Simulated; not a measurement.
# Nb5Ni4P4, r2SCAN: a self-consistent calculation at fixed positions

Program: an electronic-structure code (development build), plane waves with its own PAW datasets. The cell matches entry 1519037 of the Crystallography Open Database, at 1.047 times its volume per atom.

## Input

Lengths are in Å, energies in eV and positions fractional. Keys for the starting density, mixing and convergence are left out.

```yaml
crystal:
  lattice:
    - [0.0, 0.0, 3.578995]
    - [5.042257, -5.042257, 1.789497]
    - [5.042257, 5.042257, -1.789497]
  atoms:
    - { symbol: Nb, position: [0.5, 0.0, 0.0] }
    - { symbol: Nb, position: [0.1303, 0.065, 0.3256] }
    - { symbol: Nb, position: [0.1953, 0.6744, 0.065] }
    - { symbol: Nb, position: [0.8697, 0.935, 0.6744] }
    - { symbol: Nb, position: [0.8047, 0.3256, 0.935] }
    - { symbol: Ni, position: [0.391, 0.6943, 0.4763] }
    - { symbol: Ni, position: [0.0853, 0.5237, 0.6943] }
    - { symbol: Ni, position: [0.609, 0.3057, 0.5237] }
    - { symbol: Ni, position: [0.9147, 0.4763, 0.3057] }
    - { symbol: P, position: [0.2409, 0.2011, 0.6829] }
    - { symbol: P, position: [0.442, 0.3171, 0.2011] }
    - { symbol: P, position: [0.7591, 0.7989, 0.3171] }
    - { symbol: P, position: [0.558, 0.6829, 0.7989] }
kpoints:
  mp_grid: { grid: [5, 3, 3], shift: [0.5, 0.5, 0.5] }
magnetization:
  spin_polarized: false
scf:
  occupations: { method: fermi_dirac, width: 0.0381 }
  lower_state_search: "off"
hamiltonian:
  pseudopotentials: { kind: paw }
  xc: r2scan
basis:
  ecutwfc: 500
```

## Result

- Free energy: -49247.6700 eV per cell, -3788.2823 eV per atom (its zero depends on the PAW datasets)
- Energy extrapolated to zero smearing: -49247.6519 eV per cell
- Valence electrons: 157
- k-points at the start of the run: 23
- Spin: not polarised

Electrons near each atom are the smooth valence density's integral over a sphere (radii in Å: Nb 1.40, Ni 1.38, P 1.39). The spheres may overlap, only waves up to 11 Å⁻¹ are summed, and the values aren't ionic charges.

| Atom | Electrons |
|---|---|
| Nb 1 | 11.47 |
| Nb 2 | 11.33 |
| Nb 3 | 11.33 |
| Nb 4 | 11.33 |
| Nb 5 | 11.33 |
| Ni 6 | 18.12 |
| Ni 7 | 18.11 |
| Ni 8 | 18.12 |
| Ni 9 | 18.11 |
| P 10 | 5.19 |
| P 11 | 5.19 |
| P 12 | 5.19 |
| P 13 | 5.19 |

Long-wave Fourier components of the smooth valence density, as its integral over the cell times exp(-iG·r), in electrons:

| h k l | d, Å | Re | Im |
|---|---|---|---|
| 0 0 1 | 7.131 | -24.3 | 0.00 |
| 0 1 0 | 7.131 | -24.3 | 0.00 |
| 0 1 1 | 5.042 | 13.4 | 0.00 |
| 0 1 -1 | 5.042 | 13.4 | 0.00 |
| 0 0 2 | 3.565 | 8.27 | 0.00 |
| 0 2 0 | 3.565 | 8.27 | 0.00 |
| 1 1 -1 | 3.373 | 6.54 | 0.00 |
| 1 0 0 | 3.373 | 6.54 | 0.00 |
| 1 0 -1 | 3.373 | 6.54 | 0.00 |
| 1 1 0 | 3.373 | 6.54 | 0.00 |
| 0 1 2 | 3.189 | 11.6 | 0.00 |
| 0 1 -2 | 3.189 | 3.70 | 0.00 |
| 0 2 -1 | 3.189 | 11.6 | 0.00 |
| 0 2 1 | 3.189 | 3.70 | 0.00 |

This state isn't known to be the ground state.
